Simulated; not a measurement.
# Ba2WNiO6, r2SCAN with spin-orbit coupling: a self-consistent calculation at fixed positions

Program: an electronic-structure code (development build), plane waves with its own PAW datasets. The cell is strained, with displaced atoms. It was generated, and needn't be a real material.

## Input

Lengths are in Å, energies in eV and positions fractional. Keys for the starting density, mixing and convergence are left out.

```yaml
crystal:
  lattice:
    - [0.132805, 4.250947, 4.092321]
    - [4.118707, 0.161986, 4.063139]
    - [4.281929, 4.384987, -0.001236]
  atoms:
    - { symbol: Ba, position: [0.238073, 0.255513, 0.2616] }
    - { symbol: Ba, position: [0.752791, 0.750983, 0.737153] }
    - { symbol: W, position: [0.991934, 0.999499, 0.010268] }
    - { symbol: Ni, position: [0.496427, 0.516394, 0.496575] }
    - { symbol: O, position: [0.733266, 0.250389, 0.253166] }
    - { symbol: O, position: [0.254114, 0.762955, 0.251724] }
    - { symbol: O, position: [0.259613, 0.737018, 0.750597] }
    - { symbol: O, position: [0.746396, 0.237938, 0.759202] }
    - { symbol: O, position: [0.245324, 0.24406, 0.765723] }
    - { symbol: O, position: [0.748102, 0.76381, 0.269384] }
kpoints:
  mp_grid: { grid: [4, 4, 4], shift: [0.0, 0.0, 0.0] }
magnetization:
  noncollinear: true
  spin_orbit: true
scf:
  occupations: { method: cold, width: 0.0116 }
hamiltonian:
  pseudopotentials: { kind: paw_fr }
  xc: r2scan
basis:
  ecutwfc: 500
```

## Result

- Free energy: -31537.2548 eV per cell, -3153.7255 eV per atom (its zero depends on the PAW datasets)
- Energy extrapolated to zero smearing: -31537.2549 eV per cell
- Valence electrons: 88
- k-points at the start of the run: 36
- Spin: spinor wavefunctions, with every site's spin moment under 0.01 μB

Electrons near each atom are the smooth valence density's integral over a sphere (radii in Å: Ba 1.40, W 1.40, Ni 1.38, O 0.95). The spheres may overlap, only waves up to 11 Å⁻¹ are summed, and the values aren't ionic charges.

| Atom | Electrons |
|---|---|
| Ba 1 | 7.36 |
| Ba 2 | 7.37 |
| W 3 | 12.45 |
| Ni 4 | 17.59 |
| O 5 | 5.66 |
| O 6 | 5.64 |
| O 7 | 5.64 |
| O 8 | 5.63 |
| O 9 | 5.65 |
| O 10 | 5.71 |

Long-wave Fourier components of the smooth valence density, as its integral over the cell times exp(-iG·r), in electrons:

| h k l | d, Å | Re | Im |
|---|---|---|---|
| 0 0 1 | 4.900 | -6.40 | -0.96 |
| 1 1 1 | 4.897 | -4.48 | 0.76 |
| 1 0 0 | 4.699 | -6.06 | 0.12 |
| 0 1 0 | 4.654 | -4.58 | 1.60 |
| 1 0 1 | 4.229 | 24.1 | -0.27 |
| 0 1 1 | 4.126 | 24.0 | -3.73 |
| 1 1 0 | 4.078 | 24.1 | -0.17 |
| 1 1 2 | 3.063 | 18.4 | -2.66 |
| 2 1 1 | 2.946 | 18.0 | 1.90 |
| 0 1 -1 | 2.925 | 17.7 | -1.94 |
| 1 0 -1 | 2.912 | 17.7 | -0.20 |
| 1 2 1 | 2.889 | 17.5 | -2.20 |
| 1 -1 0 | 2.854 | 17.2 | 2.82 |
| 2 1 2 | 2.590 | -4.62 | -0.12 |

A later search on this cell and these settings reached a state 153 meV per atom lower, so the state above isn't the ground state.
